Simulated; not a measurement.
# Be2, r2SCAN: a self-consistent calculation at fixed positions

Program: an electronic-structure code (development build), plane waves with its own PAW datasets. The cell matches entry 9012013 of the Crystallography Open Database, at 0.967 times its volume per atom.

## Input

Lengths are in Å, energies in eV and positions fractional. Keys for the starting density, mixing and convergence are left out.

```yaml
crystal:
  lattice:
    - [2.26643554, 0.0, 0.0]
    - [-1.13321777, 1.96279072, 0.0]
    - [0.0, 0.0, 3.55127303]
  atoms:
    - { symbol: Be, position: [0.33333, 0.66667, 0.25] }
    - { symbol: Be, position: [0.66666, 0.33333, 0.75] }
kpoints:
  mp_grid: { grid: [9, 9, 5], shift: [0.0, 0.0, 0.0] }
magnetization:
  spin_polarized: false
scf:
  occupations: { method: methfessel_paxton, width: 0.0295 }
  lower_state_search: "off"
hamiltonian:
  pseudopotentials: { kind: paw }
  xc: r2scan
basis:
  ecutwfc: 500
```

## Result

- Free energy: -186.6854 eV per cell, -93.3427 eV per atom (its zero depends on the PAW datasets)
- Energy extrapolated to zero smearing: -186.6854 eV per cell
- Valence electrons: 4
- k-points at the start of the run: 36
- Spin: not polarised

Electrons near each atom are the smooth valence density's integral over a sphere (radii in Å: Be 1.31). The spheres may overlap, only waves up to 11 Å⁻¹ are summed, and the values aren't ionic charges.

| Atom | Electrons |
|---|---|
| Be 1 | 2.40 |
| Be 2 | 2.40 |

Long-wave Fourier components of the smooth valence density, as its integral over the cell times exp(-iG·r), in electrons:

| h k l | d, Å | Re | Im |
|---|---|---|---|
| 0 1 0 | 1.963 | -0.06 | 0.00 |
| 1 0 0 | 1.963 | -0.06 | 0.00 |
| 1 -1 0 | 1.963 | -0.06 | 0.00 |
| 0 0 2 | 1.776 | 0.09 | 0.00 |
| 0 1 1 | 1.718 | -0.10 | 0.00 |
| 0 1 -1 | 1.718 | 0.10 | 0.00 |
| 1 0 1 | 1.718 | 0.10 | 0.00 |
| 1 0 -1 | 1.718 | -0.10 | 0.00 |
| 1 -1 1 | 1.718 | -0.10 | 0.00 |
| 1 -1 -1 | 1.718 | 0.10 | 0.00 |
| 0 1 2 | 1.317 | -0.04 | 0.00 |
| 0 1 -2 | 1.317 | -0.04 | 0.00 |
| 1 0 2 | 1.317 | -0.04 | 0.00 |
| 1 0 -2 | 1.317 | -0.04 | 0.00 |

This state isn't known to be the ground state.
